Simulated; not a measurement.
# Cd6P2Cl6, r2SCAN: a self-consistent calculation at fixed positions

Program: an electronic-structure code (development build), plane waves with its own PAW datasets. The cell is a slab in vacuum. It was generated, and needn't be a real material.

## Input

Lengths are in Å, energies in eV and positions fractional. Keys for the starting density, mixing and convergence are left out.

```yaml
crystal:
  lattice:
    - [7.573597, 0.0, 0.0]
    - [4.034033, -9.969113, 0.0]
    - [0.0, 0.0, 20.90259588]
  atoms:
    - { symbol: Cd, position: [0.877133, 0.317587, 0.47987329] }
    - { symbol: Cd, position: [0.345455, 0.825744, 0.47638417] }
    - { symbol: Cd, position: [0.216999, 0.597517, 0.59335194] }
    - { symbol: Cd, position: [0.841805, 0.823259, 0.477518] }
    - { symbol: Cd, position: [0.270976, 0.461034, 0.40664806] }
    - { symbol: Cd, position: [0.397526, 0.169775, 0.56648302] }
    - { symbol: P, position: [0.183324, 0.635107, 0.48269123] }
    - { symbol: P, position: [0.563117, 0.961656, 0.47015095] }
    - { symbol: Cl, position: [0.133316, 0.284002, 0.40722584] }
    - { symbol: Cl, position: [0.000632, 0.083703, 0.52042067] }
    - { symbol: Cl, position: [0.621842, 0.315266, 0.40668136] }
    - { symbol: Cl, position: [0.597066, 0.342355, 0.54930241] }
    - { symbol: Cl, position: [0.753253, 0.545532, 0.43961263] }
    - { symbol: Cl, position: [0.117077, 0.34169, 0.55971837] }
kpoints:
  mp_grid: { grid: [3, 2, 1], shift: [0.5, 0.5, 0.0] }
magnetization:
  spin_polarized: false
scf:
  occupations: { method: fermi_dirac, width: 0.1332 }
  lower_state_search: "off"
hamiltonian:
  pseudopotentials: { kind: paw }
  xc: r2scan
efield:
  axis: 3
  dipole_correction: true
  amplitude: 0.265
basis:
  ecutwfc: 500
```

## Result

- Free energy: -57632.8188 eV per cell, -4116.6299 eV per atom (its zero depends on the PAW datasets)
- Energy extrapolated to zero smearing: -57632.6884 eV per cell
- Valence electrons: 172
- k-points at the start of the run: 3
- Spin: not polarised

Electrons near each atom are the smooth valence density's integral over a sphere (radii in Å: Cd 1.40, P 1.39, Cl 1.28). The spheres may overlap, only waves up to 11 Å⁻¹ are summed, and the values aren't ionic charges.

| Atom | Electrons |
|---|---|
| Cd 1 | 18.88 |
| Cd 2 | 18.55 |
| Cd 3 | 18.60 |
| Cd 4 | 18.96 |
| Cd 5 | 18.68 |
| Cd 6 | 18.61 |
| P 7 | 4.56 |
| P 8 | 4.64 |
| Cl 9 | 6.29 |
| Cl 10 | 6.21 |
| Cl 11 | 6.26 |
| Cl 12 | 6.22 |
| Cl 13 | 6.24 |
| Cl 14 | 6.34 |

Long-wave Fourier components of the smooth valence density, as the integral over the cell of the density times exp(-iG·r), in electrons:

| h k l | d, Å | Re | Im |
|---|---|---|---|
| 0 0 1 | 20.903 | -157 | -6.57 |
| 0 0 2 | 10.451 | 119 | 11.3 |
| 0 1 0 | 9.969 | -25.9 | -14.5 |
| 0 1 1 | 8.998 | 18.8 | 17.7 |
| 0 1 -1 | 8.998 | 20.2 | 5.32 |
| 0 1 2 | 7.214 | -5.07 | -13.7 |
| 0 1 -2 | 7.214 | -1.07 | 6.61 |
| 1 1 0 | 7.137 | -4.61 | 19.9 |
| 1 0 0 | 7.021 | 2.82 | -30.3 |
| 0 0 3 | 6.968 | -69.4 | -13.4 |
| 1 1 1 | 6.754 | -2.52 | -15.1 |
| 1 1 -1 | 6.754 | 10.2 | -13.2 |
| 1 0 1 | 6.655 | 4.58 | 21.4 |
| 1 0 -1 | 6.655 | -12.0 | 25.9 |

This state isn't known to be the ground state.
